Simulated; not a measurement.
# Ni2SrSb2Na3OBr, RPBE +U: a self-consistent calculation at fixed positions

Program: an electronic-structure code (development build), plane waves with its own PAW datasets. The cell is a stack of two films. It was generated, and needn't be a real material.

## Input

Lengths are in Å, energies in eV and positions fractional. Keys for the starting density, mixing and convergence are left out.

```yaml
crystal:
  lattice:
    - [4.525096, 0.003872, 0.001816]
    - [-0.003872, -4.506181, 3.6e-05]
    - [0.0042, -8.3e-05, 10.442974]
  atoms:
    - { symbol: Ni, position: [0.606199, 0.593813, 0.424208], spin: 2.0 }
    - { symbol: Ni, position: [0.087592, 0.112105, 0.432022], spin: 2.0 }
    - { symbol: Sr, position: [0.110318, 0.608874, 0.187239] }
    - { symbol: Sb, position: [0.611782, 0.072374, 0.312985] }
    - { symbol: Sb, position: [0.597125, 0.087098, 0.067155] }
    - { symbol: Na, position: [0.397631, 0.03812, 0.865994] }
    - { symbol: Na, position: [0.398687, 0.534186, 0.63583] }
    - { symbol: Na, position: [0.895214, 0.504694, 0.850939] }
    - { symbol: O, position: [0.408385, 0.505564, 0.86114] }
    - { symbol: Br, position: [0.889972, 0.013772, 0.641002] }
kpoints:
  mp_grid: { grid: [4, 4, 2], shift: [0.0, 0.0, 0.5] }
magnetization:
  spin_polarized: true
scf:
  occupations: { method: fermi_dirac }
hamiltonian:
  pseudopotentials: { kind: paw }
  xc: rpbe
  hubbard:
    projectors: all-electron-ortho-atomic
    sites:
      - { species: Ni, l: d, u_eff: 6.8 }
      - { species: O, l: p, u_eff: 2.39 }
basis:
  ecutwfc: 420
```

## Result

- Free energy: -36049.5231 eV per cell, -3604.9523 eV per atom (its zero depends on the PAW datasets)
- Energy extrapolated to zero smearing: -36049.4811 eV per cell
- Valence electrons: 116
- k-points at the start of the run: 16
- Spin: collinear
- Total spin moment of the cell: about 1.8 μB

Electrons near each atom are the smooth valence density's integral over a sphere (radii in Å: Ni 1.38, Sr 1.40, Sb 1.40, Na 1.40, O 0.95, Br 1.40). The spheres may overlap, only waves up to 11 Å⁻¹ are summed, and the values aren't ionic charges. The spin moments are the program's own, from other spheres that don't overlap.

| Atom | Electrons | Spin moment, μB |
|---|---|---|
| Ni 1 | 17.38 | 0.95 |
| Ni 2 | 17.44 | 0.92 |
| Sr 3 | 8.03 | -0.01 |
| Sb 4 | 13.45 | -0.01 |
| Sb 5 | 13.32 | -0.01 |
| Na 6 | 8.72 | 0.00 |
| Na 7 | 8.37 | 0.00 |
| Na 8 | 8.41 | 0.00 |
| O 9 | 5.61 | 0.00 |
| Br 10 | 6.17 | 0.00 |

Long-wave Fourier components of the smooth valence density, as its integral over the cell times exp(-iG·r), in electrons:

| h k l | d, Å | Re | Im |
|---|---|---|---|
| 0 0 1 | 10.443 | -15.5 | -13.2 |
| 0 0 2 | 5.221 | 8.20 | 27.9 |
| 1 0 0 | 4.525 | -19.4 | 6.87 |
| 0 1 0 | 4.506 | 5.46 | -8.48 |
| 1 0 1 | 4.153 | 3.53 | 1.37 |
| 1 0 -1 | 4.151 | -15.8 | -2.74 |
| 0 1 1 | 4.138 | -0.74 | -16.6 |
| 0 1 -1 | 4.137 | 5.81 | 12.3 |
| 0 0 3 | 3.481 | -6.60 | -17.8 |
| 1 0 2 | 3.421 | -4.94 | -2.06 |
| 1 0 -2 | 3.418 | 1.76 | 5.35 |
| 0 1 2 | 3.412 | 9.57 | -4.62 |
| 0 1 -2 | 3.411 | 0.50 | -4.02 |
| 1 -1 0 | 3.196 | 5.63 | 4.61 |

This state isn't known to be the ground state.
